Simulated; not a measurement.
# Rb, a composed functional: a self-consistent calculation at fixed positions

Program: an electronic-structure code (development build), plane waves with its own PAW datasets. The cell matches entry 9012878 of the Crystallography Open Database, at 0.984 times its volume per atom.

## Input

Lengths are in Å, energies in eV and positions fractional. Keys for the starting density, mixing and convergence are left out.

```yaml
crystal:
  lattice:
    - [-2.79332271, 2.79332271, 2.79332271]
    - [2.79332271, -2.79332271, 2.79332271]
    - [2.79332271, 2.79332271, -2.79332271]
  atoms:
    - { symbol: Rb, position: [0.0, 0.0, 0.0] }
kpoints:
  mp_grid: { grid: [5, 5, 5], shift: [0.5, 0.5, 0.5] }
magnetization:
  spin_polarized: false
scf:
  occupations: { method: methfessel_paxton, width: 0.0226 }
  lower_state_search: "off"
hamiltonian:
  pseudopotentials: { kind: paw }
  xc: { exchange: { b88: 0.26, rpbe: 0.74 }, correlation: pbe }
basis:
  ecutwfc: 420
```

## Result

- Free energy: -3275.6389 eV per cell, -3275.6389 eV per atom (its zero depends on the PAW datasets)
- Energy extrapolated to zero smearing: -3275.6386 eV per cell
- Valence electrons: 9
- k-points at the start of the run: 10
- Spin: not polarised

Electrons near each atom are the smooth valence density's integral over a sphere (radii in Å: Rb 1.40). The spheres may overlap, only waves up to 11 Å⁻¹ are summed, and the values aren't ionic charges.

| Atom | Electrons |
|---|---|
| Rb 1 | 7.44 |

Long-wave Fourier components of the smooth valence density, as its integral over the cell times exp(-iG·r), in electrons:

| h k l | d, Å | Re | Im |
|---|---|---|---|
| 0 0 1 | 3.950 | 5.46 | 0.00 |
| 0 1 0 | 3.950 | 5.46 | 0.00 |
| 0 1 -1 | 3.950 | 5.46 | 0.00 |
| 1 0 0 | 3.950 | 5.46 | 0.00 |
| 1 0 -1 | 3.950 | 5.46 | 0.00 |
| 1 -1 0 | 3.950 | 5.46 | 0.00 |
| 1 1 -1 | 2.793 | 3.81 | 0.00 |
| 1 -1 1 | 2.793 | 3.81 | 0.00 |
| 1 -1 -1 | 2.793 | 3.81 | 0.00 |
| 0 1 1 | 2.281 | 2.63 | 0.00 |
| 0 1 -2 | 2.281 | 2.63 | 0.00 |
| 0 2 -1 | 2.281 | 2.63 | 0.00 |
| 1 0 1 | 2.281 | 2.63 | 0.00 |
| 1 0 -2 | 2.281 | 2.63 | 0.00 |

This state isn't known to be the ground state.
